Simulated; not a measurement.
# O6Ca2Ir2, r2SCAN: a self-consistent calculation at fixed positions

Program: an electronic-structure code (development build), plane waves with its own PAW datasets. The cell is a known structure type with other elements put in, then strained and with its atoms displaced. It was generated, and needn't be a real material.

## Input

Lengths are in Å, energies in eV and positions fractional. Keys for the starting density, mixing and convergence are left out.

```yaml
crystal:
  lattice:
    - [3.119294, 0.001323, -0.000342]
    - [1.557547, -4.880865, 0.007512]
    - [0.000804, 0.011388, -7.271744]
  atoms:
    - { symbol: O, position: [0.920783, 0.167428, 0.760515] }
    - { symbol: O, position: [0.084061, 0.830774, 0.251771] }
    - { symbol: Ca, position: [0.244034, 0.483178, 0.756769] }
    - { symbol: Ca, position: [0.709945, 0.508337, 0.247798] }
    - { symbol: O, position: [0.659051, 0.767351, 0.953046] }
    - { symbol: O, position: [0.385989, 0.26185, 0.455882] }
    - { symbol: O, position: [0.309963, 0.278655, 0.032577] }
    - { symbol: O, position: [0.638223, 0.743944, 0.561744] }
    - { symbol: Ir, position: [0.983576, 0.997177, 0.010758] }
    - { symbol: Ir, position: [0.013636, 0.993275, 0.514747] }
kpoints:
  mp_grid: { grid: [6, 4, 3], shift: [0.5, 0.5, 0.0] }
magnetization:
  spin_polarized: false
scf:
  occupations: { method: fermi_dirac, width: 0.0282 }
  lower_state_search: "off"
hamiltonian:
  pseudopotentials: { kind: paw }
  xc: r2scan
basis:
  ecutwfc: 500
```

## Result

- Free energy: -30954.3914 eV per cell, -3095.4391 eV per atom (its zero depends on the PAW datasets)
- Energy extrapolated to zero smearing: -30954.3828 eV per cell
- Valence electrons: 90
- k-points at the start of the run: 36
- Spin: not polarised

Electrons near each atom are the smooth valence density's integral over a sphere (radii in Å: O 0.95, Ca 1.40, Ir 1.40). The spheres may overlap, only waves up to 11 Å⁻¹ are summed, and the values aren't ionic charges.

| Atom | Electrons |
|---|---|
| O 1 | 5.83 |
| O 2 | 5.81 |
| Ca 3 | 8.81 |
| Ca 4 | 8.71 |
| O 5 | 5.83 |
| O 6 | 5.71 |
| O 7 | 5.75 |
| O 8 | 5.75 |
| Ir 9 | 16.70 |
| Ir 10 | 16.36 |

Long-wave Fourier components of the smooth valence density, as its integral over the cell times exp(-iG·r), in electrons:

| h k l | d, Å | Re | Im |
|---|---|---|---|
| 0 0 1 | 7.272 | 1.08 | 1.48 |
| 0 1 0 | 4.881 | 15.9 | 0.42 |
| 0 1 -1 | 4.059 | -4.19 | -1.33 |
| 0 1 1 | 4.047 | 4.08 | 0.17 |
| 0 0 2 | 3.636 | 16.1 | -2.61 |
| 1 0 0 | 2.972 | 15.6 | -0.11 |
| 1 1 0 | 2.971 | 13.5 | 1.72 |
| 0 1 -2 | 2.920 | 22.9 | 2.33 |
| 0 1 2 | 2.912 | 26.4 | -2.61 |
| 1 0 1 | 2.752 | 4.57 | 2.20 |
| 1 1 -1 | 2.751 | 1.12 | 3.70 |
| 1 0 -1 | 2.750 | -0.38 | -0.38 |
| 1 1 1 | 2.749 | -4.48 | -1.24 |
| 0 2 0 | 2.441 | 5.71 | 3.84 |

This state isn't known to be the ground state.
